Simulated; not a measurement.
# Sr2Cu6P5, r2SCAN: a self-consistent calculation at fixed positions

Program: an electronic-structure code (development build), plane waves with its own PAW datasets. The cell is strained, with displaced atoms. It was generated, and needn't be a real material.

## Input

Lengths are in Å, energies in eV and positions fractional. Keys for the starting density, mixing and convergence are left out.

```yaml
crystal:
  lattice:
    - [0.057098, 4.118551, -0.034161]
    - [4.041468, 0.057098, 0.048987]
    - [1.902604, 2.190111, -12.341001]
  atoms:
    - { symbol: Sr, position: [0.349616, 0.348719, 0.305015] }
    - { symbol: Sr, position: [0.651757, 0.629333, 0.704419] }
    - { symbol: Cu, position: [0.119919, 0.56392, 0.894055] }
    - { symbol: Cu, position: [0.499367, 0.112071, 0.90364] }
    - { symbol: Cu, position: [0.895714, 0.480543, 0.10449] }
    - { symbol: Cu, position: [0.466747, 0.928763, 0.086944] }
    - { symbol: Cu, position: [0.739424, 0.290313, 0.49293] }
    - { symbol: Cu, position: [0.183842, 0.700031, 0.512086] }
    - { symbol: P, position: [0.471324, 0.5594, 0.997921] }
    - { symbol: P, position: [0.129274, 0.10283, 0.802892] }
    - { symbol: P, position: [0.923146, 0.87859, 0.19986] }
    - { symbol: P, position: [0.198672, 0.216216, 0.617006] }
    - { symbol: P, position: [0.76905, 0.78424, 0.410637] }
kpoints:
  mp_grid: { grid: [5, 5, 2], shift: [0.5, 0.0, 0.0] }
magnetization:
  spin_polarized: false
scf:
  occupations: { method: fermi_dirac, width: 0.0453 }
  lower_state_search: "off"
hamiltonian:
  pseudopotentials: { kind: paw }
  xc: r2scan
basis:
  ecutwfc: 500
```

## Result

- Free energy: -50698.3671 eV per cell, -3899.8744 eV per atom (its zero depends on the PAW datasets)
- Energy extrapolated to zero smearing: -50698.3563 eV per cell
- Valence electrons: 159
- k-points at the start of the run: 26
- Spin: not polarised

Electrons near each atom are the smooth valence density's integral over a sphere (radii in Å: Sr 1.40, Cu 1.40, P 1.39). The spheres may overlap, only waves up to 11 Å⁻¹ are summed, and the values aren't ionic charges.

| Atom | Electrons |
|---|---|
| Sr 1 | 8.13 |
| Sr 2 | 8.15 |
| Cu 3 | 19.06 |
| Cu 4 | 19.07 |
| Cu 5 | 18.87 |
| Cu 6 | 19.06 |
| Cu 7 | 18.91 |
| Cu 8 | 18.86 |
| P 9 | 5.37 |
| P 10 | 4.93 |
| P 11 | 4.73 |
| P 12 | 4.82 |
| P 13 | 4.86 |

Long-wave Fourier components of the smooth valence density, as its integral over the cell times exp(-iG·r), in electrons:

| h k l | d, Å | Re | Im |
|---|---|---|---|
| 0 0 1 | 12.344 | 17.9 | 2.51 |
| 0 0 2 | 6.172 | 45.1 | 0.41 |
| 0 0 3 | 4.115 | -39.9 | -0.32 |
| 1 0 1 | 4.072 | -2.96 | -7.38 |
| 1 0 0 | 4.050 | -6.24 | -4.41 |
| 0 1 0 | 4.002 | -18.1 | 1.40 |
| 0 1 1 | 3.971 | 7.84 | 1.71 |
| 1 0 2 | 3.707 | 14.4 | -3.97 |
| 0 1 -1 | 3.662 | 6.93 | 2.79 |
| 1 0 -1 | 3.657 | -22.2 | -4.71 |
| 0 1 2 | 3.592 | 9.13 | 1.89 |
| 1 0 3 | 3.189 | 8.44 | -0.24 |
| 0 1 -2 | 3.164 | -17.3 | 1.32 |
| 1 0 -2 | 3.136 | -16.1 | 4.04 |

This state isn't known to be the ground state.
